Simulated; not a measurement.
# ZrKB2O6, a composed functional: a self-consistent calculation at fixed positions

Program: an electronic-structure code (development build), plane waves with its own PAW datasets. The cell is a crystal's, with a point defect. It was generated, and needn't be a real material.

## Input

Lengths are in Å, energies in eV and positions fractional. Keys for the starting density, mixing and convergence are left out.

```yaml
crystal:
  lattice:
    - [2.704816, 4.505573, -0.027146]
    - [-2.728668, 4.519343, 0.025443]
    - [-0.050176, -3.009392, 5.912727]
  atoms:
    - { symbol: Zr, position: [0.003786, 0.993256, 0.001344] }
    - { symbol: K, position: [0.208225, 0.208186, 0.622881] }
    - { symbol: B, position: [0.395504, 0.397735, 0.202215] }
    - { symbol: B, position: [0.594806, 0.596744, 0.78819] }
    - { symbol: O, position: [0.244795, 0.257159, 0.217198] }
    - { symbol: O, position: [0.702993, 0.258418, 0.222481] }
    - { symbol: O, position: [0.261162, 0.693279, 0.214676] }
    - { symbol: O, position: [0.286689, 0.742742, 0.780555] }
    - { symbol: O, position: [0.749119, 0.748307, 0.792863] }
    - { symbol: O, position: [0.746992, 0.292497, 0.784212] }
kpoints:
  mp_grid: { grid: [4, 4, 3], shift: [0.0, 0.0, 0.5] }
magnetization:
  spin_polarized: false
scf:
  occupations: { method: cold, width: 0.0155 }
  lower_state_search: "off"
hamiltonian:
  pseudopotentials: { kind: paw }
  xc: { exchange: r2scan, correlation: pbe }
basis:
  ecutwfc: 500
```

## Result

- Free energy: -9472.3700 eV per cell, -947.2370 eV per atom (its zero depends on the PAW datasets)
- Energy extrapolated to zero smearing: -9472.3700 eV per cell
- Valence electrons: 63
- k-points at the start of the run: 26
- Spin: not polarised

Electrons near each atom are the smooth valence density's integral over a sphere (radii in Å: Zr 1.40, K 1.40, B 1.15, O 0.95). The spheres may overlap, only waves up to 11 Å⁻¹ are summed, and the values aren't ionic charges.

| Atom | Electrons |
|---|---|
| Zr 1 | 10.12 |
| K 2 | 7.85 |
| B 3 | 5.30 |
| B 4 | 4.99 |
| O 5 | 5.89 |
| O 6 | 5.80 |
| O 7 | 5.87 |
| O 8 | 5.85 |
| O 9 | 5.93 |
| O 10 | 5.85 |

Long-wave Fourier components of the smooth valence density, as its integral over the cell times exp(-iG·r), in electrons:

| h k l | d, Å | Re | Im |
|---|---|---|---|
| 0 0 1 | 5.911 | 12.4 | 5.07 |
| 0 1 0 | 4.530 | 2.81 | -6.23 |
| 1 0 0 | 4.474 | 3.80 | -6.69 |
| 1 1 -1 | 4.373 | 3.34 | 6.28 |
| 1 0 -1 | 4.143 | 13.3 | 2.91 |
| 0 1 -1 | 4.101 | 13.2 | 3.37 |
| 1 1 0 | 4.021 | 12.9 | -2.48 |
| 0 1 1 | 3.241 | -3.60 | 5.84 |
| 1 0 1 | 3.180 | -3.08 | 4.86 |
| 1 1 -2 | 3.163 | -3.41 | -4.45 |
| 0 0 2 | 2.956 | -20.6 | -4.57 |
| 1 0 -2 | 2.842 | 19.3 | 1.20 |
| 0 1 -2 | 2.801 | 18.6 | 1.55 |
| 1 1 1 | 2.788 | 17.4 | -0.73 |

This state isn't known to be the ground state.
